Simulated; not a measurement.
# Ti4O4Cl4, PBE +U: a self-consistent calculation at fixed positions

Program: an electronic-structure code (development build), plane waves with its own PAW datasets. The cell is a known structure type with other elements put in, at an estimated volume. It was generated, and needn't be a real material.

## Input

Lengths are in Å, energies in eV and positions fractional. Keys for the starting density, mixing and convergence are left out.

```yaml
crystal:
  lattice:
    - [7.23821045, 0.0, 0.0]
    - [0.0, 3.33240566, 0.0]
    - [0.0, 0.0, 8.15087226]
  atoms:
    - { symbol: Ti, position: [0.125, 0.75, 0.1108] }
    - { symbol: Ti, position: [0.625, 0.75, 0.1108] }
    - { symbol: Ti, position: [0.375, 0.25, 0.8892] }
    - { symbol: Ti, position: [0.875, 0.25, 0.8892] }
    - { symbol: O, position: [0.125, 0.25, 0.945] }
    - { symbol: O, position: [0.625, 0.25, 0.945] }
    - { symbol: O, position: [0.375, 0.75, 0.055] }
    - { symbol: O, position: [0.875, 0.75, 0.055] }
    - { symbol: Cl, position: [0.125, 0.25, 0.328] }
    - { symbol: Cl, position: [0.625, 0.25, 0.328] }
    - { symbol: Cl, position: [0.375, 0.75, 0.672] }
    - { symbol: Cl, position: [0.875, 0.75, 0.672] }
kpoints:
  mp_grid: { grid: [3, 5, 3], shift: [0.0, 0.5, 0.5] }
magnetization:
  spin_polarized: true
scf:
  occupations: { method: fermi_dirac }
hamiltonian:
  pseudopotentials: { kind: paw }
  xc: pbe
  hubbard:
    projectors: all-electron-ortho-atomic
    sites: [{ species: Ti, l: d, u: 5.78, j: 0.45 }]
basis:
  ecutwfc: 420
```

## Result

- Free energy: -16589.9209 eV per cell, -1382.4934 eV per atom (its zero depends on the PAW datasets)
- Energy extrapolated to zero smearing: -16589.9209 eV per cell
- Valence electrons: 100
- k-points at the start of the run: 12
- Spin: collinear
- Total spin moment of the cell: about 4.0 μB

Electrons near each atom are the smooth valence density's integral over a sphere (radii in Å: Ti 1.40, O 0.95, Cl 1.28). The spheres may overlap, only waves up to 11 Å⁻¹ are summed, and the values aren't ionic charges. The spin moments are the program's own, from other spheres that don't overlap.

| Atom | Electrons | Spin moment, μB |
|---|---|---|
| Ti 1 | 11.63 | 0.65 |
| Ti 2 | 11.63 | 0.65 |
| Ti 3 | 11.63 | 0.65 |
| Ti 4 | 11.63 | 0.65 |
| O 5 | 5.92 | -0.01 |
| O 6 | 5.92 | -0.01 |
| O 7 | 5.92 | -0.01 |
| O 8 | 5.92 | -0.01 |
| Cl 9 | 6.30 | 0.00 |
| Cl 10 | 6.30 | 0.00 |
| Cl 11 | 6.30 | 0.00 |
| Cl 12 | 6.30 | 0.00 |

Long-wave Fourier components of the smooth valence density, as its integral over the cell times exp(-iG·r), in electrons:

| h k l | d, Å | Re | Im |
|---|---|---|---|
| 0 0 1 | 8.151 | 43.1 | 0.00 |
| 0 0 2 | 4.075 | 11.3 | 0.00 |
| 2 0 1 | 3.308 | -27.5 | 0.00 |
| 2 0 -1 | 3.308 | 27.5 | 0.00 |
| 0 1 1 | 3.085 | 11.9 | 0.00 |
| 0 1 -1 | 3.085 | -11.9 | 0.00 |
| 0 0 3 | 2.717 | 7.68 | 0.00 |
| 2 0 2 | 2.706 | -5.72 | 0.00 |
| 2 0 -2 | 2.706 | 5.72 | 0.00 |
| 0 1 2 | 2.580 | 44.3 | 0.00 |
| 0 1 -2 | 2.580 | -44.3 | 0.00 |
| 2 1 0 | 2.451 | -1.09 | 0.00 |
| 2 -1 0 | 2.451 | 1.09 | 0.00 |
| 2 1 1 | 2.348 | 7.89 | 0.00 |

This state isn't known to be the ground state.
